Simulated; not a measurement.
# Sc5Pd4Si6, PBE: a self-consistent calculation at fixed positions

Program: an electronic-structure code (development build), plane waves with its own PAW datasets. The cell is a crystal's, with a point defect. It was generated, and needn't be a real material.

## Input

Lengths are in Å, energies in eV and positions fractional. Keys for the starting density, mixing and convergence are left out.

```yaml
crystal:
  lattice:
    - [-1.939168, 4.632638, 6.559473]
    - [4.040263, 0.024937, 0.031008]
    - [1.998488, 4.692252, -6.584401]
  atoms:
    - { symbol: Sc, position: [0.007179, 0.006321, 0.001347] }
    - { symbol: Pd, position: [0.27019, 0.265175, 0.728768] }
    - { symbol: Sc, position: [0.724845, 0.725187, 0.268584] }
    - { symbol: Sc, position: [0.671638, 0.496835, 0.66932] }
    - { symbol: Sc, position: [0.332789, 0.497549, 0.330462] }
    - { symbol: Sc, position: [0.433427, 0.165572, 0.105035] }
    - { symbol: Pd, position: [0.901969, 0.171492, 0.569182] }
    - { symbol: Pd, position: [0.564262, 0.835, 0.902616] }
    - { symbol: Pd, position: [0.103526, 0.829393, 0.440783] }
    - { symbol: Si, position: [0.734536, 0.34153, 0.02193] }
    - { symbol: Si, position: [0.973538, 0.36005, 0.269916] }
    - { symbol: Si, position: [0.272186, 0.642125, 0.976999] }
    - { symbol: Si, position: [0.032328, 0.63769, 0.734138] }
    - { symbol: Si, position: [0.411672, 0.909399, 0.590389] }
    - { symbol: Si, position: [0.589684, 0.071979, 0.409526] }
kpoints:
  mp_grid: { grid: [3, 5, 3], shift: [0.5, 0.0, 0.0] }
magnetization:
  spin_polarized: false
scf:
  occupations: { method: fermi_dirac }
  lower_state_search: "off"
hamiltonian:
  pseudopotentials: { kind: paw }
  xc: pbe
basis:
  ecutwfc: 420
```

## Result

- Free energy: -42395.2899 eV per cell, -2826.3527 eV per atom (its zero depends on the PAW datasets)
- Energy extrapolated to zero smearing: -42395.1366 eV per cell
- Valence electrons: 151
- k-points at the start of the run: 23
- Spin: not polarised

Electrons near each atom are the smooth valence density's integral over a sphere (radii in Å: Sc 1.40, Pd 1.40, Si 1.40). The spheres may overlap, only waves up to 11 Å⁻¹ are summed, and the values aren't ionic charges.

| Atom | Electrons |
|---|---|
| Sc 1 | 9.39 |
| Pd 2 | 17.24 |
| Sc 3 | 9.71 |
| Sc 4 | 9.61 |
| Sc 5 | 9.69 |
| Sc 6 | 10.11 |
| Pd 7 | 17.52 |
| Pd 8 | 17.55 |
| Pd 9 | 17.51 |
| Si 10 | 3.72 |
| Si 11 | 3.63 |
| Si 12 | 3.74 |
| Si 13 | 3.62 |
| Si 14 | 3.70 |
| Si 15 | 3.87 |

Long-wave Fourier components of the smooth valence density, as its integral over the cell times exp(-iG·r), in electrons:

| h k l | d, Å | Re | Im |
|---|---|---|---|
| 0 0 1 | 7.630 | -12.1 | 11.1 |
| 1 0 0 | 7.591 | -0.84 | -5.15 |
| 1 0 -1 | 6.587 | -26.8 | 6.16 |
| 1 0 1 | 4.662 | -23.7 | 0.46 |
| 1 0 -2 | 3.981 | 9.56 | 11.9 |
| 2 0 -1 | 3.964 | 9.06 | -0.30 |
| 0 1 0 | 3.879 | 12.4 | -1.58 |
| 1 -1 -1 | 3.845 | 12.3 | 0.31 |
| 0 0 2 | 3.815 | 5.84 | 2.38 |
| 2 0 0 | 3.796 | 3.14 | -3.84 |
| 0 1 1 | 3.724 | 22.6 | 6.30 |
| 1 -1 0 | 3.690 | 20.3 | 5.75 |
| 2 0 -2 | 3.293 | 9.09 | -9.21 |
| 1 1 0 | 3.259 | 1.34 | -3.62 |

This state isn't known to be the ground state.
